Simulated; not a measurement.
# Pb2Sb2O4Br2, r2SCAN: a self-consistent calculation at fixed positions

Program: an electronic-structure code (development build), plane waves with its own PAW datasets. The cell is a known structure type with other elements put in, at an estimated volume. It was generated, and needn't be a real material.

## Input

Lengths are in Å, energies in eV and positions fractional. Keys for the starting density, mixing and convergence are left out.

```yaml
crystal:
  lattice:
    - [5.682274, 0.0, 0.0]
    - [2.841137, -6.209124, 0.0]
    - [0.0, 0.0, -5.525081]
  atoms:
    - { symbol: Pb, position: [0.3812, 0.2376, 0.75] }
    - { symbol: Pb, position: [0.6188, 0.7624, 0.25] }
    - { symbol: Sb, position: [0.0795, 0.841, 0.75] }
    - { symbol: Sb, position: [0.9205, 0.159, 0.25] }
    - { symbol: O, position: [0.2183, 0.0, 0.0] }
    - { symbol: O, position: [0.7817, 0.0, 0.5] }
    - { symbol: O, position: [0.7817, 0.0, 0.0] }
    - { symbol: O, position: [0.2183, 0.0, 0.5] }
    - { symbol: Br, position: [0.7458, 0.5084, 0.75] }
    - { symbol: Br, position: [0.2542, 0.4916, 0.25] }
kpoints:
  mp_grid: { grid: [4, 3, 3], shift: [0.5, 0.5, 0.0] }
magnetization:
  spin_polarized: false
scf:
  occupations: { method: fermi_dirac, width: 0.0331 }
  lower_state_search: "off"
hamiltonian:
  pseudopotentials: { kind: paw }
  xc: r2scan
basis:
  ecutwfc: 500
```

## Result

- Free energy: -44702.9855 eV per cell, -4470.2985 eV per atom (its zero depends on the PAW datasets)
- Energy extrapolated to zero smearing: -44702.9855 eV per cell
- Valence electrons: 96
- k-points at the start of the run: 12
- Spin: not polarised

Electrons near each atom are the smooth valence density's integral over a sphere (radii in Å: Pb 1.40, Sb 1.40, O 0.95, Br 1.40). The spheres may overlap, only waves up to 11 Å⁻¹ are summed, and the values aren't ionic charges.

| Atom | Electrons |
|---|---|
| Pb 1 | 11.77 |
| Pb 2 | 11.77 |
| Sb 3 | 13.18 |
| Sb 4 | 13.18 |
| O 5 | 5.72 |
| O 6 | 5.72 |
| O 7 | 5.72 |
| O 8 | 5.72 |
| Br 9 | 6.12 |
| Br 10 | 6.12 |

Long-wave Fourier components of the smooth valence density, as its integral over the cell times exp(-iG·r), in electrons:

| h k l | d, Å | Re | Im |
|---|---|---|---|
| 0 1 0 | 6.209 | 26.7 | 0.00 |
| 1 0 0 | 5.167 | 9.20 | 0.00 |
| 1 1 0 | 5.167 | 9.20 | 0.00 |
| 0 1 1 | 4.128 | 0.45 | 0.00 |
| 0 1 -1 | 4.128 | -0.45 | 0.00 |
| 1 0 1 | 3.774 | 14.2 | 0.00 |
| 1 0 -1 | 3.774 | -14.2 | 0.00 |
| 1 1 1 | 3.774 | -14.2 | 0.00 |
| 1 1 -1 | 3.774 | 14.2 | 0.00 |
| 1 -1 0 | 3.346 | 15.7 | 0.00 |
| 1 2 0 | 3.346 | 15.7 | 0.00 |
| 0 2 0 | 3.105 | 1.67 | 0.00 |
| 1 2 1 | 2.862 | -33.2 | 0.00 |
| 1 2 -1 | 2.862 | 33.2 | 0.00 |

This state isn't known to be the ground state.
